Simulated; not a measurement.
# Mn2Ge2Mg2, PBE: a self-consistent calculation at fixed positions

Program: an electronic-structure code (development build), plane waves with its own PAW datasets. The cell is strained, with displaced atoms. It was generated, and needn't be a real material.

## Input

Lengths are in Å, energies in eV and positions fractional. Keys for the starting density, mixing and convergence are left out.

```yaml
crystal:
  lattice:
    - [3.99487, -0.096218, 0.040292]
    - [-0.096218, 3.999933, 1.0e-05]
    - [0.066497, 1.7e-05, 6.736743]
  atoms:
    - { symbol: Mn, position: [0.768073, 0.235035, 0.492467] }
    - { symbol: Mn, position: [0.246635, 0.736608, 0.503887] }
    - { symbol: Ge, position: [0.271579, 0.24278, 0.748366] }
    - { symbol: Ge, position: [0.74685, 0.754421, 0.259232] }
    - { symbol: Mg, position: [0.242382, 0.247675, 0.166346] }
    - { symbol: Mg, position: [0.739495, 0.754884, 0.837841] }
kpoints:
  mp_grid: { grid: [5, 5, 3], shift: [0.0, 0.0, 0.0] }
magnetization:
  spin_polarized: false
scf:
  occupations: { method: fermi_dirac }
  lower_state_search: "off"
hamiltonian:
  pseudopotentials: { kind: paw }
  xc: pbe
basis:
  ecutwfc: 420
```

## Result

- Free energy: -20235.1143 eV per cell, -3372.5191 eV per atom (its zero depends on the PAW datasets)
- Energy extrapolated to zero smearing: -20234.9788 eV per cell
- Valence electrons: 78
- k-points at the start of the run: 38
- Spin: not polarised

Electrons near each atom are the smooth valence density's integral over a sphere (radii in Å: Mn 1.40, Ge 1.40, Mg 1.40). The spheres may overlap, only waves up to 11 Å⁻¹ are summed, and the values aren't ionic charges.

| Atom | Electrons |
|---|---|
| Mn 1 | 14.47 |
| Mn 2 | 14.46 |
| Ge 3 | 13.04 |
| Ge 4 | 13.09 |
| Mg 5 | 8.87 |
| Mg 6 | 8.87 |

Long-wave Fourier components of the smooth valence density, as its integral over the cell times exp(-iG·r), in electrons:

| h k l | d, Å | Re | Im |
|---|---|---|---|
| 0 0 1 | 6.736 | -19.2 | -0.42 |
| 0 1 0 | 3.997 | 1.30 | 0.01 |
| 1 0 0 | 3.991 | -0.25 | 0.02 |
| 1 0 1 | 3.464 | 7.16 | -2.27 |
| 0 1 1 | 3.438 | 7.17 | -0.13 |
| 0 1 -1 | 3.436 | -7.08 | -0.56 |
| 1 0 -1 | 3.404 | -10.2 | 1.74 |
| 0 0 2 | 3.368 | -5.47 | 1.69 |
| 1 -1 0 | 2.894 | 12.6 | 2.40 |
| 1 1 0 | 2.758 | -12.4 | 1.09 |
| 1 -1 1 | 2.673 | 27.1 | -2.19 |
| 1 -1 -1 | 2.646 | 23.3 | -2.11 |
| 1 0 2 | 2.599 | -11.4 | -0.38 |
| 0 1 2 | 2.576 | -12.0 | 0.65 |

This state isn't known to be the ground state.
